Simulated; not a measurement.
# Lu2Si2Ge, a composed functional: a self-consistent calculation at fixed positions

Program: an electronic-structure code (development build), plane waves with its own PAW datasets. The cell is a known structure type with other elements put in, at an estimated volume. It was generated, and needn't be a real material.

## Input

Lengths are in Å, energies in eV and positions fractional. Keys for the starting density, mixing and convergence are left out.

```yaml
crystal:
  lattice:
    - [0.0, 0.0, 4.069104]
    - [4.279627, -2.879188, 2.034552]
    - [4.279627, 2.879188, -2.034552]
  atoms:
    - { symbol: Lu, position: [0.5, 0.71113, 0.71113] }
    - { symbol: Lu, position: [0.5, 0.28887, 0.28887] }
    - { symbol: Si, position: [0.7893, 0.7107, 0.2893] }
    - { symbol: Si, position: [0.2107, 0.2893, 0.7107] }
    - { symbol: Ge, position: [0.0, 0.0, 0.0] }
kpoints:
  mp_grid: { grid: [3, 2, 2], shift: [0, 0, 0] }
magnetization:
  spin_polarized: false
scf:
  occupations: { method: fermi_dirac }
hamiltonian:
  pseudopotentials: { kind: paw }
  xc:
    exchange: hjs_pbesol
    correlation: pbesol
    exx: { coeff: 0.279, omega: 0.191 }
basis:
  ecutwfc: 420
```

## Result

The hybrid ran on the mesh above. Its free energy and density were then corrected to a 5×4×4 mesh, by adding the change that a PBEsol run showed between the two meshes.

- Free energy: -34817.0929 eV per cell, -6963.4186 eV per atom (its zero depends on the PAW datasets)
- Valence electrons: 72
- k-points at the start of the run: 6
- Spin: not polarised

Electrons near each atom are the smooth valence density's integral over a sphere (radii in Å: Lu 1.40, Si 1.40, Ge 1.40). The spheres may overlap, only waves up to 11 Å⁻¹ are summed, and the values aren't ionic charges.

| Atom | Electrons |
|---|---|
| Lu 1 | 22.86 |
| Lu 2 | 22.86 |
| Si 3 | 3.46 |
| Si 4 | 3.46 |
| Ge 5 | 12.94 |

Long-wave Fourier components of the smooth valence density, as its integral over the cell times exp(-iG·r), in electrons:

| h k l | d, Å | Re | Im |
|---|---|---|---|
| 0 0 1 | 4.778 | 0.40 | 0.00 |
| 0 1 0 | 4.778 | 0.40 | 0.00 |
| 0 1 1 | 4.280 | -20.1 | 0.00 |
| 1 0 -1 | 3.675 | 16.5 | 0.00 |
| 1 1 0 | 3.675 | 16.5 | 0.00 |
| 1 0 0 | 3.323 | -25.4 | 0.00 |
| 1 1 -1 | 3.323 | -25.3 | 0.00 |
| 0 1 -1 | 2.879 | 41.2 | 0.00 |
| 1 0 -2 | 2.625 | 37.0 | 0.00 |
| 1 1 1 | 2.625 | 37.0 | 0.00 |
| 1 2 0 | 2.625 | 37.0 | 0.00 |
| 1 -1 -1 | 2.625 | 37.0 | 0.00 |
| 0 1 2 | 2.557 | 29.0 | 0.00 |
| 0 2 1 | 2.557 | 29.0 | 0.00 |

This state isn't known to be the ground state.
